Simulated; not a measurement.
# Ce2Mn4Ga8, PBE: a self-consistent calculation at fixed positions

Program: an electronic-structure code (development build), plane waves with its own PAW datasets. The cell is disordered. It was generated, and needn't be a real material.

## Input

Lengths are in Å, energies in eV and positions fractional. Keys for the starting density, mixing and convergence are left out.

```yaml
crystal:
  lattice:
    - [7.335811, -0.353111, -0.873456]
    - [0.141972, 6.471762, -0.030742]
    - [-1.634867, 0.717347, 6.429633]
  atoms:
    - { symbol: Ce, position: [0.606726, 0.92538, 0.414749] }
    - { symbol: Ce, position: [0.345715, 0.719059, 0.912482] }
    - { symbol: Mn, position: [0.029381, 0.586121, 0.113051] }
    - { symbol: Mn, position: [0.348914, 0.546959, 0.485672] }
    - { symbol: Mn, position: [0.306081, 0.284243, 0.154757] }
    - { symbol: Mn, position: [0.031302, 0.811803, 0.444463] }
    - { symbol: Ga, position: [0.669741, 0.411518, 0.18325] }
    - { symbol: Ga, position: [0.472221, 0.129916, 0.733817] }
    - { symbol: Ga, position: [0.687919, 0.588927, 0.79467] }
    - { symbol: Ga, position: [0.847924, 0.242393, 0.976791] }
    - { symbol: Ga, position: [0.91306, 0.415712, 0.569164] }
    - { symbol: Ga, position: [0.760801, 0.871152, 0.053546] }
    - { symbol: Ga, position: [0.970822, 0.961824, 0.815788] }
    - { symbol: Ga, position: [0.134126, 0.207856, 0.442199] }
kpoints:
  mp_grid: { grid: [3, 3, 3], shift: [0.5, 0.5, 0.0] }
magnetization:
  spin_polarized: false
scf:
  occupations: { method: fermi_dirac }
  lower_state_search: "off"
hamiltonian:
  pseudopotentials: { kind: paw }
  xc: pbe
basis:
  ecutwfc: 420
```

## Result

- Free energy: -59003.6892 eV per cell, -4214.5492 eV per atom (its zero depends on the PAW datasets)
- Energy extrapolated to zero smearing: -59003.1925 eV per cell
- Valence electrons: 188
- k-points at the start of the run: 14
- Spin: not polarised

Electrons near each atom are the smooth valence density's integral over a sphere (radii in Å: Ce 1.40, Mn 1.40, Ga 1.40). The spheres may overlap, only waves up to 11 Å⁻¹ are summed, and the values aren't ionic charges.

| Atom | Electrons |
|---|---|
| Ce 1 | 9.34 |
| Ce 2 | 9.37 |
| Mn 3 | 14.27 |
| Mn 4 | 14.17 |
| Mn 5 | 14.06 |
| Mn 6 | 14.16 |
| Ga 7 | 11.99 |
| Ga 8 | 11.88 |
| Ga 9 | 12.19 |
| Ga 10 | 12.19 |
| Ga 11 | 11.84 |
| Ga 12 | 12.26 |
| Ga 13 | 12.00 |
| Ga 14 | 12.03 |

Long-wave Fourier components of the smooth valence density, as its integral over the cell times exp(-iG·r), in electrons:

| h k l | d, Å | Re | Im |
|---|---|---|---|
| 1 0 0 | 6.894 | 16.8 | 9.01 |
| 0 1 0 | 6.442 | -14.9 | -2.36 |
| 0 0 1 | 6.192 | 4.19 | -4.33 |
| 1 0 -1 | 5.755 | 9.23 | 29.9 |
| 1 1 0 | 4.732 | -3.95 | 10.5 |
| 0 1 1 | 4.692 | -5.14 | 13.2 |
| 1 -1 0 | 4.682 | 10.5 | -2.65 |
| 1 -1 -1 | 4.471 | -4.72 | 1.45 |
| 0 1 -1 | 4.267 | 7.68 | -14.4 |
| 1 1 -1 | 4.132 | -13.8 | -8.12 |
| 1 0 1 | 3.952 | -13.2 | 18.3 |
| 2 0 -1 | 3.618 | -4.31 | -4.62 |
| 1 1 1 | 3.473 | 16.0 | 14.3 |
| 2 0 0 | 3.447 | 4.60 | 10.5 |

This state isn't known to be the ground state.
